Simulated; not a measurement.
# Cu2W2O8, PBE +U: a self-consistent calculation at fixed positions

Program: an electronic-structure code (development build), plane waves with its own PAW datasets. The cell matches entry 2101692 of the Crystallography Open Database, at 0.987 times its volume per atom.

## Input

Lengths are in Å, energies in eV and positions fractional. Keys for the starting density, mixing and convergence are left out.

```yaml
crystal:
  lattice:
    - [4.68959431, 0.0, 0.0]
    - [-0.72996688, 5.77446248, 0.0]
    - [-0.2128651, 0.11400536, 4.85824736]
  atoms:
    - { symbol: Cu, position: [0.5065, 0.6608, 0.2555], spin: 1.0 }
    - { symbol: Cu, position: [0.4935, 0.3392, 0.7445], spin: -1.0 }
    - { symbol: W, position: [0.9775, 0.1729, 0.2447], spin: 1.0 }
    - { symbol: W, position: [0.0225, 0.8271, 0.7553], spin: -1.0 }
    - { symbol: O, position: [0.2635, 0.3802, 0.4015] }
    - { symbol: O, position: [0.7365, 0.6198, 0.5985] }
    - { symbol: O, position: [0.2175, 0.909, 0.4465] }
    - { symbol: O, position: [0.7825, 0.091, 0.5535] }
    - { symbol: O, position: [0.7527, 0.3567, 0.0745] }
    - { symbol: O, position: [0.2473, 0.6433, 0.9255] }
    - { symbol: O, position: [0.7845, 0.8778, 0.0729] }
    - { symbol: O, position: [0.2155, 0.1222, 0.9271] }
kpoints:
  mp_grid: { grid: [4, 3, 4], shift: [0.0, 0.5, 0.0] }
magnetization:
  spin_polarized: true
scf:
  occupations: { method: fermi_dirac }
hamiltonian:
  pseudopotentials: { kind: paw }
  xc: pbe
  hubbard:
    projectors: all-electron-ortho-atomic
    sites: [{ species: Cu, l: d, u_eff: 6.78 }]
basis:
  ecutwfc: 420
```

## Result

- Free energy: -38556.4141 eV per cell, -3213.0345 eV per atom (its zero depends on the PAW datasets)
- Energy extrapolated to zero smearing: -38556.4140 eV per cell
- Valence electrons: 114
- k-points at the start of the run: 26
- Spin: collinear
- Total spin moment of the cell: about 0.0 μB

Electrons near each atom are the smooth valence density's integral over a sphere (radii in Å: Cu 1.40, W 1.40, O 0.95). The spheres may overlap, only waves up to 11 Å⁻¹ are summed, and the values aren't ionic charges. The spin moments are the program's own, from other spheres that don't overlap.

| Atom | Electrons | Spin moment, μB |
|---|---|---|
| Cu 1 | 18.84 | 0.71 |
| Cu 2 | 18.84 | -0.71 |
| W 3 | 13.72 | 0.00 |
| W 4 | 13.72 | 0.00 |
| O 5 | 5.79 | -0.01 |
| O 6 | 5.79 | 0.01 |
| O 7 | 5.78 | 0.00 |
| O 8 | 5.78 | 0.00 |
| O 9 | 5.80 | -0.04 |
| O 10 | 5.80 | 0.04 |
| O 11 | 5.81 | 0.04 |
| O 12 | 5.81 | -0.04 |

Long-wave Fourier components of the smooth valence density, as its integral over the cell times exp(-iG·r), in electrons:

| h k l | d, Å | Re | Im |
|---|---|---|---|
| 0 1 0 | 5.773 | -5.60 | 0.00 |
| 0 0 1 | 4.858 | -0.17 | 0.00 |
| 1 0 0 | 4.649 | -9.44 | 0.00 |
| 1 -1 0 | 3.863 | 28.1 | 0.00 |
| 0 1 1 | 3.761 | 8.15 | 0.00 |
| 0 1 -1 | 3.675 | -8.72 | 0.00 |
| 1 0 -1 | 3.429 | -1.00 | 0.00 |
| 1 1 0 | 3.419 | 27.6 | 0.00 |
| 1 0 1 | 3.293 | 5.63 | 0.00 |
| 1 -1 -1 | 3.099 | -40.8 | 0.00 |
| 1 -1 1 | 2.954 | 34.7 | 0.00 |
| 0 2 0 | 2.886 | -17.6 | 0.00 |
| 1 1 -1 | 2.817 | 32.6 | 0.00 |
| 1 1 1 | 2.775 | -31.7 | 0.00 |

This state isn't known to be the ground state.
